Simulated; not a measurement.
# C2OH4F2, HSE06: a self-consistent calculation at fixed positions

Program: an electronic-structure code (development build), plane waves with its own PAW datasets. The system is an isolated atom, molecule or cluster in a periodic box.

## Input

Lengths are in Å, energies in eV and positions fractional. Keys for the starting density, mixing and convergence are left out.

```yaml
crystal:
  lattice:
    - [13.906292, 0.0, 0.0]
    - [0.0, 13.948418, 0.0]
    - [0.0, 0.0, 14.815257]
  atoms:
    - { symbol: C, position: [0.463347684, 0.484489641, 0.423825079] }
    - { symbol: O, position: [0.485709849, 0.466640289, 0.51021351] }
    - { symbol: C, position: [0.5080622, 0.548422453, 0.54980945] }
    - { symbol: H, position: [0.530982508, 0.50554051, 0.38432813] }
    - { symbol: F, position: [0.440078223, 0.404930414, 0.381237987] }
    - { symbol: H, position: [0.406157067, 0.528832918, 0.417142114] }
    - { symbol: H, position: [0.509024527, 0.537078177, 0.618762013] }
    - { symbol: H, position: [0.450903114, 0.595069586, 0.540867485] }
    - { symbol: F, position: [0.593842933, 0.577448455, 0.5261337] }
kpoints:
  mp_grid: { grid: [1, 1, 1], shift: [0, 0, 0] }
magnetization:
  spin_polarized: false
scf:
  occupations: { method: fixed }
hamiltonian:
  pseudopotentials: { kind: paw }
  xc: hse06
basis:
  ecutwfc: 420
```

## Result

- Free energy: -2746.8961 eV per cell, -305.2107 eV per atom (its zero depends on the PAW datasets)
- Valence electrons: 32
- k-points at the start of the run: 1
- Spin: not polarised

Electrons near each atom are the smooth valence density's integral over a sphere (radii in Å: C 1.06, O 0.95, H 0.66, F 0.96). The spheres may overlap, only waves up to 11 Å⁻¹ are summed, and the values aren't ionic charges.

| Atom | Electrons |
|---|---|
| C 1 | 5.53 |
| O 2 | 6.22 |
| C 3 | 5.74 |
| H 4 | 0.84 |
| F 5 | 6.93 |
| H 6 | 1.01 |
| H 7 | 0.98 |
| H 8 | 0.98 |
| F 9 | 6.94 |

Long-wave Fourier components of the smooth valence density, as its integral over the cell times exp(-iG·r), in electrons:

| h k l | d, Å | Re | Im |
|---|---|---|---|
| 0 0 1 | 14.815 | -28.3 | -4.05 |
| 0 1 0 | 13.948 | -28.8 | -0.27 |
| 1 0 0 | 13.906 | -29.4 | -0.43 |
| 0 1 1 | 10.156 | 21.8 | 2.77 |
| 0 1 -1 | 10.156 | 29.3 | -4.02 |
| 1 0 1 | 10.139 | 23.0 | 3.41 |
| 1 0 -1 | 10.139 | 28.8 | -4.05 |
| 1 1 0 | 9.848 | 23.2 | 0.95 |
| 1 -1 0 | 9.848 | 29.8 | -0.22 |
| 1 1 1 | 8.201 | -14.7 | -1.94 |
| 1 1 -1 | 8.201 | -26.6 | 2.94 |
| 1 -1 1 | 8.201 | -27.3 | -3.77 |
| 1 -1 -1 | 8.201 | -25.4 | 3.84 |
| 0 0 2 | 7.408 | 19.0 | 4.97 |

This state isn't known to be the ground state.
